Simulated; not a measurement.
# C6N2Br2, PBE: a self-consistent calculation at fixed positions

Program: an electronic-structure code (development build), plane waves with its own PAW datasets. The cell matches entry 7155755 of the Crystallography Open Database, at 1.043 times its volume per atom.

## Input

Lengths are in Å, energies in eV and positions fractional. Keys for the starting density, mixing and convergence are left out.

```yaml
crystal:
  lattice:
    - [5.166983, 0.0, 0.0]
    - [0.0, 6.260618, 0.0]
    - [-0.628658, 0.0, 6.259655]
  atoms:
    - { symbol: C, position: [0.0347, 0.25, 0.7405] }
    - { symbol: C, position: [0.9653, 0.75, 0.2595] }
    - { symbol: C, position: [0.8902, 0.25, 0.8805] }
    - { symbol: C, position: [0.1098, 0.75, 0.1195] }
    - { symbol: C, position: [0.7189, 0.25, 0.039] }
    - { symbol: C, position: [0.2811, 0.75, 0.961] }
    - { symbol: "N", position: [0.5766, 0.25, 0.1721] }
    - { symbol: "N", position: [0.4234, 0.75, 0.8279] }
    - { symbol: Br, position: [0.24708, 0.25, 0.52785] }
    - { symbol: Br, position: [0.75292, 0.75, 0.47215] }
kpoints:
  mp_grid: { grid: [4, 3, 3], shift: [0.0, 0.0, 0.0] }
magnetization:
  spin_polarized: false
scf:
  occupations: { method: cold, width: 0.023 }
  lower_state_search: "off"
hamiltonian:
  pseudopotentials: { kind: paw }
  xc: pbe
basis:
  ecutwfc: 420
```

## Result

- Free energy: -7832.2401 eV per cell, -783.2240 eV per atom (its zero depends on the PAW datasets)
- Energy extrapolated to zero smearing: -7832.2401 eV per cell
- Valence electrons: 48
- k-points at the start of the run: 14
- Spin: not polarised

Electrons near each atom are the smooth valence density's integral over a sphere (radii in Å: C 1.06, N 1.02, Br 1.40). The spheres may overlap, only waves up to 11 Å⁻¹ are summed, and the values aren't ionic charges.

| Atom | Electrons |
|---|---|
| C 1 | 4.40 |
| C 2 | 4.40 |
| C 3 | 4.67 |
| C 4 | 4.67 |
| C 5 | 4.92 |
| C 6 | 4.92 |
| N 7 | 5.22 |
| N 8 | 5.22 |
| Br 9 | 6.20 |
| Br 10 | 6.20 |

Long-wave Fourier components of the smooth valence density, as the integral over the cell of the density times exp(-iG·r), in electrons:

| h k l | d, Å | Re | Im |
|---|---|---|---|
| 0 0 1 | 6.260 | 4.61 | 0.00 |
| 1 0 0 | 5.141 | 2.58 | 0.00 |
| 0 1 1 | 4.427 | 3.01 | 0.00 |
| 0 1 -1 | 4.427 | -3.01 | 0.00 |
| 1 0 -1 | 4.183 | -6.46 | 0.00 |
| 1 1 0 | 3.973 | 3.46 | 0.00 |
| 1 -1 0 | 3.973 | -3.46 | 0.00 |
| 1 0 1 | 3.791 | 2.98 | 0.00 |
| 1 1 -1 | 3.478 | 1.74 | 0.00 |
| 1 -1 -1 | 3.478 | -1.74 | 0.00 |
| 1 1 1 | 3.243 | 27.7 | 0.00 |
| 1 -1 1 | 3.243 | -27.7 | 0.00 |
| 0 2 0 | 3.130 | -26.9 | 0.00 |
| 0 0 2 | 3.130 | 1.29 | 0.00 |

This state isn't known to be the ground state.
